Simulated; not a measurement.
# Zn2Li2, r2SCAN: a self-consistent calculation at fixed positions

Program: an electronic-structure code (development build), plane waves with its own PAW datasets. The cell is strained, with displaced atoms. It was generated, and needn't be a real material.

## Input

Lengths are in Å, energies in eV and positions fractional. Keys for the starting density, mixing and convergence are left out.

```yaml
crystal:
  lattice:
    - [0.008252, 3.05556, 3.053379]
    - [3.060649, -0.005572, 3.067203]
    - [3.054168, 3.062902, 0.00091]
  atoms:
    - { symbol: Zn, position: [0.506266, 0.517434, 0.450055] }
    - { symbol: Zn, position: [0.769456, 0.768951, 0.720771] }
    - { symbol: Li, position: [0.023379, 0.986732, 0.995203] }
    - { symbol: Li, position: [0.214705, 0.243221, 0.268009] }
kpoints:
  mp_grid: { grid: [5, 5, 5], shift: [0.0, 0.5, 0.5] }
magnetization:
  spin_polarized: false
scf:
  occupations: { method: fermi_dirac, width: 0.0115 }
  lower_state_search: "off"
hamiltonian:
  pseudopotentials: { kind: paw }
  xc: r2scan
basis:
  ecutwfc: 500
```

## Result

- Free energy: -7062.3511 eV per cell, -1765.5878 eV per atom (its zero depends on the PAW datasets)
- Energy extrapolated to zero smearing: -7062.3506 eV per cell
- Valence electrons: 30
- k-points at the start of the run: 63
- Spin: not polarised

Electrons near each atom are the smooth valence density's integral over a sphere (radii in Å: Zn 1.40, Li 1.40). The spheres may overlap, only waves up to 11 Å⁻¹ are summed, and the values aren't ionic charges.

| Atom | Electrons |
|---|---|
| Zn 1 | 11.29 |
| Zn 2 | 11.30 |
| Li 3 | 2.84 |
| Li 4 | 2.85 |

Long-wave Fourier components of the smooth valence density, as its integral over the cell times exp(-iG·r), in electrons:

| h k l | d, Å | Re | Im |
|---|---|---|---|
| 0 1 0 | 3.542 | -5.92 | 8.28 |
| 1 1 1 | 3.533 | -7.88 | -8.75 |
| 0 0 1 | 3.531 | -8.62 | 4.22 |
| 1 0 0 | 3.520 | -5.57 | 7.19 |
| 1 0 1 | 3.062 | -0.31 | 1.38 |
| 1 1 0 | 3.060 | 0.22 | 0.16 |
| 0 1 1 | 3.053 | -0.17 | 1.53 |
| 0 1 -1 | 2.169 | 15.7 | -4.48 |
| 1 2 1 | 2.167 | 16.5 | -0.45 |
| 1 1 2 | 2.163 | 15.8 | 4.03 |
| 1 -1 0 | 2.161 | 16.5 | 0.37 |
| 2 1 1 | 2.160 | 16.3 | -0.08 |
| 1 0 -1 | 2.156 | 15.7 | -4.13 |
| 1 2 0 | 1.849 | -6.84 | -2.64 |

This state isn't known to be the ground state.
